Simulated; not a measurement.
# O, PBE: a self-consistent calculation at fixed positions

Program: an electronic-structure code (development build), plane waves with its own PAW datasets. The system is an isolated atom, molecule or cluster in a periodic box.

## Input

Lengths are in Å, energies in eV and positions fractional. Keys for the starting density, mixing and convergence are left out.

```yaml
crystal:
  lattice:
    - [9.145908, 0.0, 0.0]
    - [0.0, 8.114859, 0.0]
    - [0.0, 0.0, 5.911274]
  atoms:
    - { symbol: O, position: [0.873397, 0.811806, 0.802845] }
kpoints:
  mp_grid: { grid: [1, 1, 1], shift: [0.0, 0.0, 0.0] }
magnetization:
  spin_polarized: false
scf:
  occupations: { method: fermi_dirac }
  lower_state_search: "off"
hamiltonian:
  pseudopotentials: { kind: paw }
  xc: pbe
basis:
  ecutwfc: 420
```

## Result

- Free energy: -560.3343 eV per cell, -560.3343 eV per atom (its zero depends on the PAW datasets)
- Energy extrapolated to zero smearing: -560.1433 eV per cell
- Valence electrons: 6
- k-points at the start of the run: 1
- Spin: not polarised

Electrons near each atom are the smooth valence density's integral over a sphere (radii in Å: O 0.95). The spheres may overlap, only waves up to 11 Å⁻¹ are summed, and the values aren't ionic charges.

| Atom | Electrons |
|---|---|
| O 1 | 5.00 |

Long-wave Fourier components of the smooth valence density, as its integral over the cell times exp(-iG·r), in electrons:

| h k l | d, Å | Re | Im |
|---|---|---|---|
| 1 0 0 | 9.146 | 4.03 | 4.11 |
| 0 1 0 | 8.115 | 2.15 | 5.26 |
| 1 1 0 | 6.070 | -2.16 | 5.01 |
| 1 -1 0 | 6.070 | 5.05 | -2.06 |
| 0 0 1 | 5.911 | 1.77 | 5.13 |
| 1 0 1 | 4.965 | -2.33 | 4.67 |
| 1 0 -1 | 4.965 | 4.71 | -2.24 |
| 0 1 1 | 4.778 | -3.88 | 3.40 |
| 0 1 -1 | 4.778 | 5.15 | -0.29 |
| 2 0 0 | 4.573 | -0.10 | 5.09 |
| 1 1 1 | 4.235 | -4.94 | -0.37 |
| 1 1 -1 | 4.235 | 3.67 | 3.34 |
| 1 -1 1 | 4.235 | 3.27 | 3.73 |
| 1 -1 -1 | 4.235 | -0.27 | -4.95 |

This state isn't known to be the ground state.
